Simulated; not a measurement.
# Y2Ni4, PBE0: a self-consistent calculation at fixed positions

Program: an electronic-structure code (development build), plane waves with its own PAW datasets. The cell is strained, with displaced atoms. It was generated, and needn't be a real material.

## Input

Lengths are in Å, energies in eV and positions fractional. Keys for the starting density, mixing and convergence are left out.

```yaml
crystal:
  lattice:
    - [0.008326, 3.593674, 3.631546]
    - [3.580861, 0.019091, 3.620781]
    - [3.581784, 3.583832, 0.018168]
  atoms:
    - { symbol: "Y", position: [0.015616, 0.957469, 0.012156] }
    - { symbol: "Y", position: [0.244891, 0.217407, 0.285896] }
    - { symbol: Ni, position: [0.637639, 0.672144, 0.613613], spin: 2.0 }
    - { symbol: Ni, position: [0.123235, 0.605151, 0.597081], spin: 2.0 }
    - { symbol: Ni, position: [0.603118, 0.624096, 0.103837], spin: 2.0 }
    - { symbol: Ni, position: [0.568155, 0.191132, 0.609978], spin: 2.0 }
kpoints:
  mp_grid: { grid: [4, 4, 4], shift: [0, 0, 0] }
magnetization:
  spin_polarized: true
scf:
  occupations: { method: fermi_dirac }
hamiltonian:
  pseudopotentials: { kind: paw }
  xc: pbe0
basis:
  ecutwfc: 420
```

## Result

- Free energy: -31053.8252 eV per cell, -5175.6375 eV per atom (its zero depends on the PAW datasets)
- Energy extrapolated to zero smearing: -31053.8196 eV per cell
- Valence electrons: 94
- k-points at the start of the run: 36
- Spin: collinear
- Total spin moment of the cell: about 0.1 μB

Electrons near each atom are the smooth valence density's integral over a sphere (radii in Å: Y 1.40, Ni 1.38). The spheres may overlap, only waves up to 11 Å⁻¹ are summed, and the values aren't ionic charges. The spin moments are the program's own, from other spheres that don't overlap.

| Atom | Electrons | Spin moment, μB |
|---|---|---|
| Y 1 | 9.03 | -0.07 |
| Y 2 | 9.02 | -0.07 |
| Ni 3 | 17.91 | 0.04 |
| Ni 4 | 17.98 | 0.14 |
| Ni 5 | 17.84 | 0.23 |
| Ni 6 | 17.89 | 0.20 |

Long-wave Fourier components of the smooth valence density, as its integral over the cell times exp(-iG·r), in electrons:

| h k l | d, Å | Re | Im |
|---|---|---|---|
| 1 1 1 | 4.164 | -4.40 | -23.7 |
| 1 0 0 | 4.151 | -18.2 | 8.92 |
| 0 0 1 | 4.136 | -18.6 | 12.0 |
| 0 1 0 | 4.135 | -16.6 | 14.6 |
| 1 1 0 | 3.617 | -4.40 | 0.60 |
| 1 0 1 | 3.579 | -0.33 | 0.79 |
| 0 1 1 | 3.577 | 3.61 | 1.46 |
| 2 1 1 | 2.554 | 7.98 | 10.7 |
| 1 2 1 | 2.546 | 9.46 | 22.8 |
| 1 0 -1 | 2.541 | 7.85 | 4.34 |
| 0 1 -1 | 2.534 | 8.54 | 5.69 |
| 1 1 2 | 2.533 | 8.03 | 4.52 |
| 1 -1 0 | 2.527 | 11.2 | -5.16 |
| 2 2 1 | 2.183 | 13.2 | -21.4 |

This state isn't known to be the ground state.
